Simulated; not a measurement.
# InNPr3, r2SCAN: a self-consistent calculation at fixed positions

Program: an electronic-structure code (development build), plane waves with its own PAW datasets. The cell is a known structure type with other elements put in, at an estimated volume. It was generated, and needn't be a real material.

## Input

Lengths are in Å, energies in eV and positions fractional. Keys for the starting density, mixing and convergence are left out.

```yaml
crystal:
  lattice:
    - [4.999882, 0.0, 0.0]
    - [0.0, 4.999882, 0.0]
    - [0.0, 0.0, 4.999882]
  atoms:
    - { symbol: In, position: [0.0, 0.0, 0.0] }
    - { symbol: "N", position: [0.5, 0.5, 0.5] }
    - { symbol: Pr, position: [0.5, 0.5, 0.0] }
    - { symbol: Pr, position: [0.0, 0.5, 0.5] }
    - { symbol: Pr, position: [0.5, 0.0, 0.5] }
kpoints:
  mp_grid: { grid: [4, 4, 4], shift: [0.5, 0.5, 0.5] }
magnetization:
  spin_polarized: false
scf:
  occupations: { method: fermi_dirac }
  lower_state_search: standard
hamiltonian:
  pseudopotentials: { kind: paw }
  xc: r2scan
basis:
  ecutwfc: 500
```

## Result

- Free energy: -26844.0727 eV per cell, -5368.8145 eV per atom (its zero depends on the PAW datasets)
- Energy extrapolated to zero smearing: -26843.7535 eV per cell
- Valence electrons: 57
- k-points at the start of the run: 4
- Spin: not polarised

Electrons near each atom are the smooth valence density's integral over a sphere (radii in Å: In 1.40, N 1.02, Pr 1.40). The spheres may overlap, only waves up to 11 Å⁻¹ are summed, and the values aren't ionic charges.

| Atom | Electrons |
|---|---|
| In 1 | 11.50 |
| N 2 | 4.84 |
| Pr 3 | 10.45 |
| Pr 4 | 10.45 |
| Pr 5 | 10.45 |

Long-wave Fourier components of the smooth valence density, as its integral over the cell times exp(-iG·r), in electrons:

| h k l | d, Å | Re | Im |
|---|---|---|---|
| 0 0 1 | 5.000 | -3.13 | 0.00 |
| 0 1 0 | 5.000 | -3.13 | 0.00 |
| 1 0 0 | 5.000 | -3.13 | 0.00 |
| 0 1 1 | 3.535 | 5.75 | 0.00 |
| 0 1 -1 | 3.535 | 5.75 | 0.00 |
| 1 0 1 | 3.535 | 5.75 | 0.00 |
| 1 0 -1 | 3.535 | 5.75 | 0.00 |
| 1 1 0 | 3.535 | 5.75 | 0.00 |
| 1 -1 0 | 3.535 | 5.75 | 0.00 |
| 1 1 1 | 2.887 | 19.6 | 0.00 |
| 1 1 -1 | 2.887 | 19.6 | 0.00 |
| 1 -1 1 | 2.887 | 19.6 | 0.00 |
| 1 -1 -1 | 2.887 | 19.6 | 0.00 |
| 0 0 2 | 2.500 | 21.5 | 0.00 |

This state isn't known to be the ground state.
